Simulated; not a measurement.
# Sr3In2Br2O5, a composed functional: a self-consistent calculation at fixed positions

Program: an electronic-structure code (development build), plane waves with its own PAW datasets. The cell is a known structure type with other elements put in, then strained and with its atoms displaced. It was generated, and needn't be a real material.

## Input

Lengths are in Å, energies in eV and positions fractional. Keys for the starting density, mixing and convergence are left out.

```yaml
crystal:
  lattice:
    - [0.006011, 4.139116, -0.008807]
    - [4.140481, 0.006011, 0.008691]
    - [2.046839, 2.099322, -12.450749]
  atoms:
    - { symbol: Sr, position: [0.484818, 0.46936, 0.999416] }
    - { symbol: Sr, position: [0.345074, 0.358007, 0.301416] }
    - { symbol: Sr, position: [0.631205, 0.62132, 0.694617] }
    - { symbol: In, position: [0.074947, 0.091314, 0.832581] }
    - { symbol: In, position: [0.902046, 0.933898, 0.15947] }
    - { symbol: Br, position: [0.193514, 0.174287, 0.599223] }
    - { symbol: Br, position: [0.781541, 0.766641, 0.406314] }
    - { symbol: O, position: [0.550572, 0.055759, 0.819817] }
    - { symbol: O, position: [0.0458, 0.592726, 0.824534] }
    - { symbol: O, position: [0.40199, 0.898127, 0.181805] }
    - { symbol: O, position: [0.917813, 0.404675, 0.187497] }
    - { symbol: O, position: [0.963058, 0.006895, 0.995535] }
kpoints:
  mp_grid: { grid: [5, 5, 2], shift: [0.5, 0.5, 0.5] }
magnetization:
  spin_polarized: false
scf:
  occupations: { method: fermi_dirac }
  lower_state_search: "off"
hamiltonian:
  pseudopotentials: { kind: paw }
  xc: { exchange: { b88: 0.31, rpbe: 0.69 }, correlation: pbe }
basis:
  ecutwfc: 420
```

## Result

- Free energy: -30317.1004 eV per cell, -2526.4250 eV per atom (its zero depends on the PAW datasets)
- Energy extrapolated to zero smearing: -30317.1004 eV per cell
- Valence electrons: 100
- k-points at the start of the run: 25
- Spin: not polarised

Electrons near each atom are the smooth valence density's integral over a sphere (radii in Å: Sr 1.40, In 1.40, Br 1.40, O 0.95). The spheres may overlap, only waves up to 11 Å⁻¹ are summed, and the values aren't ionic charges.

| Atom | Electrons |
|---|---|
| Sr 1 | 7.94 |
| Sr 2 | 8.12 |
| Sr 3 | 8.08 |
| In 4 | 12.03 |
| In 5 | 11.92 |
| Br 6 | 6.18 |
| Br 7 | 6.17 |
| O 8 | 5.73 |
| O 9 | 5.71 |
| O 10 | 5.72 |
| O 11 | 5.72 |
| O 12 | 5.72 |

Long-wave Fourier components of the smooth valence density, as its integral over the cell times exp(-iG·r), in electrons:

| h k l | d, Å | Re | Im |
|---|---|---|---|
| 0 0 1 | 12.450 | 21.0 | 0.42 |
| 0 0 2 | 6.225 | -20.0 | 0.12 |
| 0 0 3 | 4.150 | -14.6 | 0.69 |
| 0 1 0 | 4.087 | 9.95 | -1.53 |
| 1 0 1 | 4.086 | 11.1 | 1.35 |
| 0 1 1 | 4.082 | 11.4 | -0.70 |
| 1 0 0 | 4.080 | 9.81 | 1.11 |
| 0 1 -1 | 3.711 | 5.84 | -2.29 |
| 1 0 2 | 3.710 | 4.31 | 2.08 |
| 0 1 2 | 3.699 | 3.91 | -1.38 |
| 1 0 -1 | 3.698 | 4.71 | 0.69 |
| 0 1 -2 | 3.191 | -5.65 | 1.21 |
| 1 0 3 | 3.190 | -8.01 | 0.31 |
| 0 1 3 | 3.177 | -8.99 | -2.25 |

This state isn't known to be the ground state.
